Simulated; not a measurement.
# PdHgCl6Cs2, r2SCAN: a self-consistent calculation at fixed positions

Program: an electronic-structure code (development build), plane waves with its own PAW datasets. The cell is strained, with displaced atoms. It was generated, and needn't be a real material.

## Input

Lengths are in Å, energies in eV and positions fractional. Keys for the starting density, mixing and convergence are left out.

```yaml
crystal:
  lattice:
    - [-0.046941, 7.364057, 0.083408]
    - [7.439691, -0.046941, 0.102045]
    - [3.621722, 3.59754, -5.353976]
  atoms:
    - { symbol: Pd, position: [0.994911, 0.99762, 0.024869] }
    - { symbol: Hg, position: [0.505319, 0.476964, 0.002108] }
    - { symbol: Cl, position: [0.313029, 0.303594, 0.380455] }
    - { symbol: Cl, position: [0.685371, 0.667266, 0.608499] }
    - { symbol: Cs, position: [0.739471, 0.256435, 0.48587] }
    - { symbol: Cs, position: [0.248219, 0.742453, 0.51935] }
    - { symbol: Cl, position: [0.195338, 0.219305, 0.034022] }
    - { symbol: Cl, position: [0.232863, 0.817325, 0.99333] }
    - { symbol: Cl, position: [0.791313, 0.795897, 0.961433] }
    - { symbol: Cl, position: [0.76629, 0.220831, 0.986026] }
kpoints:
  mp_grid: { grid: [3, 3, 4], shift: [0.0, 0.5, 0.5] }
magnetization:
  spin_polarized: false
scf:
  occupations: { method: fermi_dirac }
  lower_state_search: "off"
hamiltonian:
  pseudopotentials: { kind: paw }
  xc: r2scan
basis:
  ecutwfc: 500
```

## Result

- Free energy: -38699.3609 eV per cell, -3869.9361 eV per atom (its zero depends on the PAW datasets)
- Energy extrapolated to zero smearing: -38699.3608 eV per cell
- Valence electrons: 98
- k-points at the start of the run: 18
- Spin: not polarised

Electrons near each atom are the smooth valence density's integral over a sphere (radii in Å: Pd 1.40, Hg 1.40, Cl 1.28, Cs 1.40). The spheres may overlap, only waves up to 11 Å⁻¹ are summed, and the values aren't ionic charges.

| Atom | Electrons |
|---|---|
| Pd 1 | 17.39 |
| Hg 2 | 19.07 |
| Cl 3 | 6.52 |
| Cl 4 | 6.41 |
| Cs 5 | 6.68 |
| Cs 6 | 6.67 |
| Cl 7 | 6.30 |
| Cl 8 | 6.30 |
| Cl 9 | 6.21 |
| Cl 10 | 6.25 |

Long-wave Fourier components of the smooth valence density, as its integral over the cell times exp(-iG·r), in electrons:

| h k l | d, Å | Re | Im |
|---|---|---|---|
| 0 1 0 | 6.222 | -0.43 | -3.29 |
| 1 0 0 | 6.164 | -1.71 | 1.24 |
| 0 1 1 | 6.064 | -1.69 | -5.12 |
| 1 0 1 | 6.035 | -1.72 | -1.12 |
| 0 0 1 | 5.444 | 34.1 | -1.82 |
| 1 -1 0 | 5.267 | 32.0 | -4.37 |
| 1 1 1 | 5.198 | 31.2 | 0.45 |
| 1 1 0 | 3.828 | 31.7 | 1.02 |
| 1 -1 1 | 3.792 | 30.0 | -4.77 |
| 1 -1 -1 | 3.779 | 29.6 | 1.40 |
| 0 2 1 | 3.719 | 28.3 | 6.07 |
| 1 1 2 | 3.695 | 27.8 | -3.52 |
| 2 0 1 | 3.681 | 27.5 | -2.92 |
| 0 1 -1 | 3.298 | 13.0 | -0.20 |

This state isn't known to be the ground state.
